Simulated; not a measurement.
# Te6As4, r2SCAN with spin-orbit coupling: a self-consistent calculation at fixed positions

Program: an electronic-structure code (development build), plane waves with its own PAW datasets. The cell is strained, with displaced atoms. It was generated, and needn't be a real material.

## Input

Lengths are in Å, energies in eV and positions fractional. Keys for the starting density, mixing and convergence are left out.

```yaml
crystal:
  lattice:
    - [-0.010879, 3.899456, -0.021012]
    - [7.00813, -1.969198, -0.271245]
    - [1.226987, 0.049251, -9.305789]
  atoms:
    - { symbol: Te, position: [0.416735, 0.752513, 0.94489] }
    - { symbol: Te, position: [0.566448, 0.27174, 0.046196] }
    - { symbol: Te, position: [0.834662, 0.535388, 0.658977] }
    - { symbol: Te, position: [0.136152, 0.413436, 0.34661] }
    - { symbol: As, position: [0.567937, 0.205756, 0.567015] }
    - { symbol: As, position: [0.310676, 0.743768, 0.443299] }
    - { symbol: Te, position: [0.974805, 0.04432, 0.708695] }
    - { symbol: Te, position: [0.931493, 0.935324, 0.255953] }
    - { symbol: As, position: [0.237261, 0.427924, 0.850742] }
    - { symbol: As, position: [0.852731, 0.640688, 0.151716] }
kpoints:
  mp_grid: { grid: [5, 3, 2], shift: [0.0, 0.0, 0.0] }
magnetization:
  noncollinear: true
  spin_orbit: true
scf:
  occupations: { method: fermi_dirac }
hamiltonian:
  pseudopotentials: { kind: paw_fr }
  xc: r2scan
basis:
  ecutwfc: 500
```

## Result

- Free energy: -61343.4950 eV per cell, -6134.3495 eV per atom (its zero depends on the PAW datasets)
- Energy extrapolated to zero smearing: -61343.4645 eV per cell
- Valence electrons: 156
- k-points at the start of the run: 16
- Spin: spinor wavefunctions, with every site's spin moment under 0.01 μB

Electrons near each atom are the smooth valence density's integral over a sphere (radii in Å: Te 1.40, As 1.40). The spheres may overlap, only waves up to 11 Å⁻¹ are summed, and the values aren't ionic charges.

| Atom | Electrons |
|---|---|
| Te 1 | 14.14 |
| Te 2 | 14.15 |
| Te 3 | 14.24 |
| Te 4 | 14.14 |
| As 5 | 14.16 |
| As 6 | 13.96 |
| Te 7 | 14.23 |
| Te 8 | 14.17 |
| As 9 | 14.18 |
| As 10 | 14.11 |

Long-wave Fourier components of the smooth valence density, as its integral over the cell times exp(-iG·r), in electrons:

| h k l | d, Å | Re | Im |
|---|---|---|---|
| 0 0 1 | 9.248 | -2.26 | 1.30 |
| 0 1 0 | 6.906 | -18.8 | 2.65 |
| 0 1 1 | 6.050 | 8.76 | 2.81 |
| 0 1 -1 | 5.130 | -20.7 | 6.18 |
| 0 0 2 | 4.624 | -2.80 | -4.78 |
| 0 1 2 | 4.186 | -16.4 | -10.2 |
| 1 -1 0 | 3.760 | -3.72 | -0.37 |
| 1 0 0 | 3.745 | 7.25 | -1.48 |
| 0 1 -2 | 3.571 | 4.23 | 6.47 |
| 1 0 1 | 3.543 | -8.45 | -6.13 |
| 1 -1 -1 | 3.527 | 16.7 | 2.22 |
| 0 2 0 | 3.453 | -5.63 | 1.35 |
| 1 -1 1 | 3.441 | 6.54 | -1.34 |
| 0 2 1 | 3.432 | 2.93 | 17.9 |

This state isn't known to be the ground state.
